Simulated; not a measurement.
# Se4Au4I4, PBE: a self-consistent calculation at fixed positions

Program: an electronic-structure code (development build), plane waves with its own PAW datasets. The cell is disordered. It was generated, and needn't be a real material.

## Input

Lengths are in Å, energies in eV and positions fractional. Keys for the starting density, mixing and convergence are left out.

```yaml
crystal:
  lattice:
    - [6.747847, -0.022484, -0.771422]
    - [0.746483, 7.904435, -0.33846]
    - [1.047424, 0.268857, 6.538477]
  atoms:
    - { symbol: Se, position: [0.817049, 0.835314, 0.331065] }
    - { symbol: Se, position: [0.235218, 0.700261, 0.64314] }
    - { symbol: Se, position: [0.500019, 0.114033, 0.100604] }
    - { symbol: Se, position: [0.459534, 0.986295, 0.52243] }
    - { symbol: Au, position: [0.463869, 0.612041, 0.074797] }
    - { symbol: Au, position: [0.804064, 0.760076, 0.80361] }
    - { symbol: Au, position: [0.907552, 0.458413, 0.396472] }
    - { symbol: Au, position: [0.711762, 0.339786, 0.810059] }
    - { symbol: I, position: [0.02017, 0.069032, 0.604147] }
    - { symbol: I, position: [0.142754, 0.922112, 0.036687] }
    - { symbol: I, position: [0.170835, 0.368868, 0.879313] }
    - { symbol: I, position: [0.414506, 0.367812, 0.449305] }
kpoints:
  mp_grid: { grid: [3, 3, 3], shift: [0.0, 0.0, 0.5] }
magnetization:
  spin_polarized: false
scf:
  occupations: { method: fermi_dirac }
  lower_state_search: "off"
hamiltonian:
  pseudopotentials: { kind: paw }
  xc: pbe
basis:
  ecutwfc: 420
```

## Result

- Free energy: -104517.2345 eV per cell, -8709.7695 eV per atom (its zero depends on the PAW datasets)
- Energy extrapolated to zero smearing: -104517.0860 eV per cell
- Valence electrons: 208
- k-points at the start of the run: 14
- Spin: not polarised

Electrons near each atom are the smooth valence density's integral over a sphere (radii in Å: Se 1.40, Au 1.40, I 1.40). The spheres may overlap, only waves up to 11 Å⁻¹ are summed, and the values aren't ionic charges.

| Atom | Electrons |
|---|---|
| Se 1 | 14.59 |
| Se 2 | 14.62 |
| Se 3 | 14.61 |
| Se 4 | 14.64 |
| Au 5 | 17.54 |
| Au 6 | 17.54 |
| Au 7 | 17.52 |
| Au 8 | 17.57 |
| I 9 | 14.96 |
| I 10 | 14.97 |
| I 11 | 14.95 |
| I 12 | 14.93 |

Long-wave Fourier components of the smooth valence density, as its integral over the cell times exp(-iG·r), in electrons:

| h k l | d, Å | Re | Im |
|---|---|---|---|
| 0 1 0 | 7.911 | -2.77 | 6.03 |
| 1 0 0 | 6.755 | -3.62 | -1.10 |
| 0 0 1 | 6.620 | -5.83 | 17.3 |
| 1 1 0 | 5.394 | -0.72 | 7.20 |
| 0 1 1 | 5.100 | -0.32 | -0.81 |
| 0 1 -1 | 5.055 | -6.39 | 8.11 |
| 1 -1 0 | 4.913 | 8.14 | -14.9 |
| 1 0 1 | 4.835 | -9.75 | 12.2 |
| 1 0 -1 | 4.628 | -13.5 | -21.3 |
| 1 1 1 | 4.269 | 16.7 | 11.2 |
| 1 1 -1 | 4.100 | 7.24 | -17.7 |
| 1 -1 1 | 3.996 | 6.12 | -4.00 |
| 0 2 0 | 3.955 | 5.08 | 26.3 |
| 1 -1 -1 | 3.897 | 13.8 | 1.77 |

This state isn't known to be the ground state.
